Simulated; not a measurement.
# AlAsO4Sn2Fe4, PBE: a self-consistent calculation at fixed positions

Program: an electronic-structure code (development build), plane waves with its own PAW datasets. The cell is a stack of two films. It was generated, and needn't be a real material.

## Input

Lengths are in Å, energies in eV and positions fractional. Keys for the starting density, mixing and convergence are left out.

```yaml
crystal:
  lattice:
    - [4.832542, -0.00091, -0.020924]
    - [-1.767554, -4.478283, 0.009257]
    - [-0.037175, -0.003081, 8.534696]
  atoms:
    - { symbol: Al, position: [0.183822, 0.782181, 0.199635] }
    - { symbol: As, position: [0.537434, 0.439351, 0.30492] }
    - { symbol: O, position: [0.449544, 0.999779, 0.365489] }
    - { symbol: O, position: [0.456284, 0.055271, 0.053401] }
    - { symbol: O, position: [0.791502, 0.723127, 0.134508] }
    - { symbol: O, position: [0.087567, 0.349245, 0.244763] }
    - { symbol: Sn, position: [0.867442, 0.758308, 0.83317] }
    - { symbol: Sn, position: [0.667218, 0.959038, 0.587768] }
    - { symbol: Fe, position: [0.329292, 0.626121, 0.786623] }
    - { symbol: Fe, position: [0.748887, 0.231782, 0.869534] }
    - { symbol: Fe, position: [0.195509, 0.098319, 0.630762] }
    - { symbol: Fe, position: [0.783033, 0.494707, 0.548304] }
kpoints:
  mp_grid: { grid: [4, 4, 2], shift: [0.0, 0.5, 0.0] }
magnetization:
  spin_polarized: false
scf:
  occupations: { method: fermi_dirac }
  lower_state_search: "off"
hamiltonian:
  pseudopotentials: { kind: paw }
  xc: pbe
basis:
  ecutwfc: 420
```

## Result

- Free energy: -37622.8828 eV per cell, -3135.2402 eV per atom (its zero depends on the PAW datasets)
- Energy extrapolated to zero smearing: -37622.5310 eV per cell
- Valence electrons: 134
- k-points at the start of the run: 16
- Spin: not polarised

Electrons near each atom are the smooth valence density's integral over a sphere (radii in Å: Al 1.40, As 1.40, O 0.95, Sn 1.40, Fe 1.40). The spheres may overlap, only waves up to 11 Å⁻¹ are summed, and the values aren't ionic charges.

| Atom | Electrons |
|---|---|
| Al 1 | 2.77 |
| As 2 | 13.95 |
| O 3 | 5.63 |
| O 4 | 5.51 |
| O 5 | 5.57 |
| O 6 | 5.48 |
| Sn 7 | 12.65 |
| Sn 8 | 12.73 |
| Fe 9 | 15.54 |
| Fe 10 | 15.53 |
| Fe 11 | 15.55 |
| Fe 12 | 15.69 |

Long-wave Fourier components of the smooth valence density, as its integral over the cell times exp(-iG·r), in electrons:

| h k l | d, Å | Re | Im |
|---|---|---|---|
| 0 0 1 | 8.534 | -13.9 | 27.7 |
| 1 0 0 | 4.495 | -12.8 | 20.2 |
| 0 1 0 | 4.479 | -4.29 | -2.94 |
| 0 0 2 | 4.267 | -16.0 | 1.01 |
| 1 0 -1 | 3.990 | 7.09 | -10.7 |
| 1 -1 0 | 3.988 | -0.09 | -11.8 |
| 0 1 1 | 3.967 | -7.44 | 14.5 |
| 0 1 -1 | 3.965 | 8.38 | -4.68 |
| 1 0 1 | 3.965 | 0.98 | 11.5 |
| 1 -1 -1 | 3.623 | -0.37 | 15.6 |
| 1 -1 1 | 3.602 | -17.1 | 1.61 |
| 1 0 -2 | 3.107 | 9.60 | 26.8 |
| 0 1 2 | 3.091 | 14.4 | -20.5 |
| 0 1 -2 | 3.088 | 11.4 | 9.96 |

This state isn't known to be the ground state.
